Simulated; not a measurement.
# Mo7Zr4, r2SCAN: a self-consistent calculation at fixed positions

Program: an electronic-structure code (development build), plane waves with its own PAW datasets. The cell is a crystal's, with a point defect. It was generated, and needn't be a real material.

## Input

Lengths are in Å, energies in eV and positions fractional. Keys for the starting density, mixing and convergence are left out.

```yaml
crystal:
  lattice:
    - [-3.753662, -0.016283, 3.741291]
    - [3.819662, 0.056486, 3.807291]
    - [0.072769, 7.397343, 0.040203]
  atoms:
    - { symbol: Mo, position: [0.045938, 0.245664, 0.638559] }
    - { symbol: Mo, position: [0.23347, 0.473089, 0.864586] }
    - { symbol: Mo, position: [0.739378, 0.995491, 0.398785] }
    - { symbol: Mo, position: [0.248684, 0.976541, 0.36804] }
    - { symbol: Mo, position: [0.773411, 0.497391, 0.895642] }
    - { symbol: Mo, position: [0.01762, 0.768179, 0.636466] }
    - { symbol: Mo, position: [0.489792, 0.291014, 0.118672] }
    - { symbol: Zr, position: [0.019238, 0.963719, 0.99055] }
    - { symbol: Zr, position: [0.464803, 0.486143, 0.517511] }
    - { symbol: Zr, position: [0.96759, 0.485353, 0.254423] }
    - { symbol: Zr, position: [0.489131, 0.003076, 0.755813] }
kpoints:
  mp_grid: { grid: [4, 4, 3], shift: [0.0, 0.0, 0.5] }
magnetization:
  spin_polarized: false
scf:
  occupations: { method: methfessel_paxton, width: 0.0225 }
  lower_state_search: "off"
hamiltonian:
  pseudopotentials: { kind: paw }
  xc: r2scan
basis:
  ecutwfc: 500
```

## Result

- Free energy: -51549.1119 eV per cell, -4686.2829 eV per atom (its zero depends on the PAW datasets)
- Energy extrapolated to zero smearing: -51549.1118 eV per cell
- Valence electrons: 146
- k-points at the start of the run: 26
- Spin: not polarised

Electrons near each atom are the smooth valence density's integral over a sphere (radii in Å: Mo 1.40, Zr 1.40). The spheres may overlap, only waves up to 11 Å⁻¹ are summed, and the values aren't ionic charges.

| Atom | Electrons |
|---|---|
| Mo 1 | 13.18 |
| Mo 2 | 13.29 |
| Mo 3 | 12.75 |
| Mo 4 | 12.80 |
| Mo 5 | 12.97 |
| Mo 6 | 13.07 |
| Mo 7 | 12.79 |
| Zr 8 | 10.03 |
| Zr 9 | 10.08 |
| Zr 10 | 10.00 |
| Zr 11 | 10.07 |

Long-wave Fourier components of the smooth valence density, as its integral over the cell times exp(-iG·r), in electrons:

| h k l | d, Å | Re | Im |
|---|---|---|---|
| 0 0 1 | 7.396 | -7.33 | 12.8 |
| 0 1 0 | 5.392 | -1.46 | -11.1 |
| 1 0 0 | 5.300 | 13.0 | -7.28 |
| 0 1 1 | 4.402 | -21.1 | -16.2 |
| 1 0 -1 | 4.320 | -7.80 | -4.80 |
| 0 1 -1 | 4.314 | -11.8 | 1.33 |
| 1 0 1 | 4.295 | 2.60 | 10.7 |
| 1 -1 0 | 3.786 | 2.93 | -12.3 |
| 1 1 0 | 3.774 | -1.86 | 9.66 |
| 0 0 2 | 3.698 | 0.77 | 8.88 |
| 1 -1 -1 | 3.397 | 8.08 | -13.1 |
| 1 1 1 | 3.376 | 0.50 | -1.23 |
| 1 1 -1 | 3.347 | -2.67 | 5.81 |
| 1 -1 1 | 3.344 | -7.60 | -8.97 |

This state isn't known to be the ground state.
